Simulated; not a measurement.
# S7Sn2Hg2, PBE: a self-consistent calculation at fixed positions

Program: an electronic-structure code (development build), plane waves with its own PAW datasets. The cell is a slab in vacuum. It was generated, and needn't be a real material.

## Input

Lengths are in Å, energies in eV and positions fractional. Keys for the starting density, mixing and convergence are left out.

```yaml
crystal:
  lattice:
    - [6.46398, 0.0, 0.0]
    - [1.785794, 8.287806, 0.0]
    - [0.0, 0.0, 14.367801]
  atoms:
    - { symbol: S, position: [0.952073, 0.774743, 0.109976] }
    - { symbol: S, position: [0.849286, 0.250598, 0.107599] }
    - { symbol: S, position: [0.445746, 0.67069, 0.017581] }
    - { symbol: S, position: [0.208822, 0.390413, 0.208319] }
    - { symbol: Sn, position: [0.620247, 0.752616, 0.162811] }
    - { symbol: Sn, position: [0.898084, 0.33012, 0.227518] }
    - { symbol: Hg, position: [0.047041, 0.8582, 0.254386] }
    - { symbol: Hg, position: [0.470536, 0.225842, 0.127522] }
    - { symbol: S, position: [0.444399, 0.930512, 0.242999] }
    - { symbol: S, position: [0.826089, 0.159601, 0.316667] }
    - { symbol: S, position: [0.665812, 0.553432, 0.281275] }
kpoints:
  mp_grid: { grid: [3, 2, 1], shift: [0.0, 0.5, 0.0] }
magnetization:
  spin_polarized: false
scf:
  occupations: { method: fermi_dirac }
  lower_state_search: "off"
hamiltonian:
  pseudopotentials: { kind: paw }
  xc: pbe
basis:
  ecutwfc: 420
```

## Result

- Free energy: -45981.0895 eV per cell, -4180.0990 eV per atom (its zero depends on the PAW datasets)
- Energy extrapolated to zero smearing: -45980.8909 eV per cell
- Valence electrons: 110
- k-points at the start of the run: 3
- Spin: not polarised

Electrons near each atom are the smooth valence density's integral over a sphere (radii in Å: S 1.32, Sn 1.40, Hg 1.40). The spheres may overlap, only waves up to 11 Å⁻¹ are summed, and the values aren't ionic charges.

| Atom | Electrons |
|---|---|
| S 1 | 5.34 |
| S 2 | 5.87 |
| S 3 | 4.97 |
| S 4 | 5.53 |
| Sn 5 | 12.80 |
| Sn 6 | 13.64 |
| Hg 7 | 18.52 |
| Hg 8 | 18.59 |
| S 9 | 5.55 |
| S 10 | 5.49 |
| S 11 | 5.43 |

Long-wave Fourier components of the smooth valence density, as its integral over the cell times exp(-iG·r), in electrons:

| h k l | d, Å | Re | Im |
|---|---|---|---|
| 0 0 1 | 14.368 | 35.0 | -88.7 |
| 0 1 0 | 8.288 | 5.25 | -1.63 |
| 0 0 2 | 7.184 | -47.0 | -40.0 |
| 0 1 1 | 7.179 | -3.91 | -9.13 |
| 0 1 -1 | 7.179 | -0.23 | 3.70 |
| 1 0 0 | 6.319 | -0.28 | 13.1 |
| 1 0 1 | 5.784 | -2.83 | -5.00 |
| 1 0 -1 | 5.784 | -25.7 | 8.52 |
| 1 1 0 | 5.629 | 7.25 | -0.11 |
| 0 1 2 | 5.428 | -14.5 | -1.74 |
| 0 1 -2 | 5.428 | 1.89 | -3.38 |
| 1 1 1 | 5.241 | -6.32 | -0.65 |
| 1 1 -1 | 5.241 | -4.39 | 9.76 |
| 0 0 3 | 4.789 | -23.1 | 17.7 |

This state isn't known to be the ground state.
